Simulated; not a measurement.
# OH2, a composed functional: a self-consistent calculation at fixed positions

Program: an electronic-structure code (development build), plane waves with its own PAW datasets. The system is an isolated atom, molecule or cluster in a periodic box.

## Input

Lengths are in Å, energies in eV and positions fractional. Keys for the starting density, mixing and convergence are left out.

```yaml
crystal:
  lattice:
    - [8.439753, 0.0, 0.0]
    - [0.0, 8.866015, 0.0]
    - [0.0, 0.0, 8.240013]
  atoms:
    - { symbol: O, position: [0.48420618, 0.500342769, 0.538110372] }
    - { symbol: H, position: [0.450958285, 0.429277001, 0.461889628] }
    - { symbol: H, position: [0.549041715, 0.570722999, 0.491585357] }
kpoints:
  mp_grid: { grid: [1, 1, 1], shift: [0.0, 0.0, 0.0] }
magnetization:
  spin_polarized: false
scf:
  occupations: { method: fermi_dirac }
  lower_state_search: "off"
hamiltonian:
  pseudopotentials: { kind: paw }
  xc: { exchange: rpw86, correlation: none }
total_charge: 1
basis:
  ecutwfc: 420
```

## Result

- Free energy: -586.0381 eV per cell, -195.3460 eV per atom (its zero depends on the PAW datasets)
- Energy extrapolated to zero smearing: -585.9687 eV per cell
- Valence electrons: 7
- k-points at the start of the run: 1
- Spin: not polarised

Electrons near each atom are the smooth valence density's integral over a sphere (radii in Å: O 0.95, H 0.66). The spheres may overlap, only waves up to 11 Å⁻¹ are summed, and the values aren't ionic charges.

| Atom | Electrons |
|---|---|
| O 1 | 5.64 |
| H 2 | 1.09 |
| H 3 | 1.15 |

Long-wave Fourier components of the smooth valence density, as its integral over the cell times exp(-iG·r), in electrons:

| h k l | d, Å | Re | Im |
|---|---|---|---|
| 0 1 0 | 8.866 | -6.66 | 0.01 |
| 1 0 0 | 8.440 | -6.65 | -0.56 |
| 0 0 1 | 8.240 | -6.51 | 1.20 |
| 1 1 0 | 6.113 | 6.20 | 0.53 |
| 1 -1 0 | 6.113 | 6.46 | 0.56 |
| 0 1 1 | 6.036 | 6.15 | -1.18 |
| 0 1 -1 | 6.036 | 6.23 | 1.15 |
| 1 0 1 | 5.896 | 6.31 | -0.63 |
| 1 0 -1 | 5.896 | 6.08 | 1.66 |
| 1 1 1 | 4.910 | -5.85 | 0.64 |
| 1 1 -1 | 4.910 | -5.70 | -1.61 |
| 1 -1 1 | 4.910 | -6.17 | 0.59 |
| 1 -1 -1 | 4.910 | -5.86 | -1.62 |
| 0 2 0 | 4.433 | 5.74 | -0.02 |

This state isn't known to be the ground state.
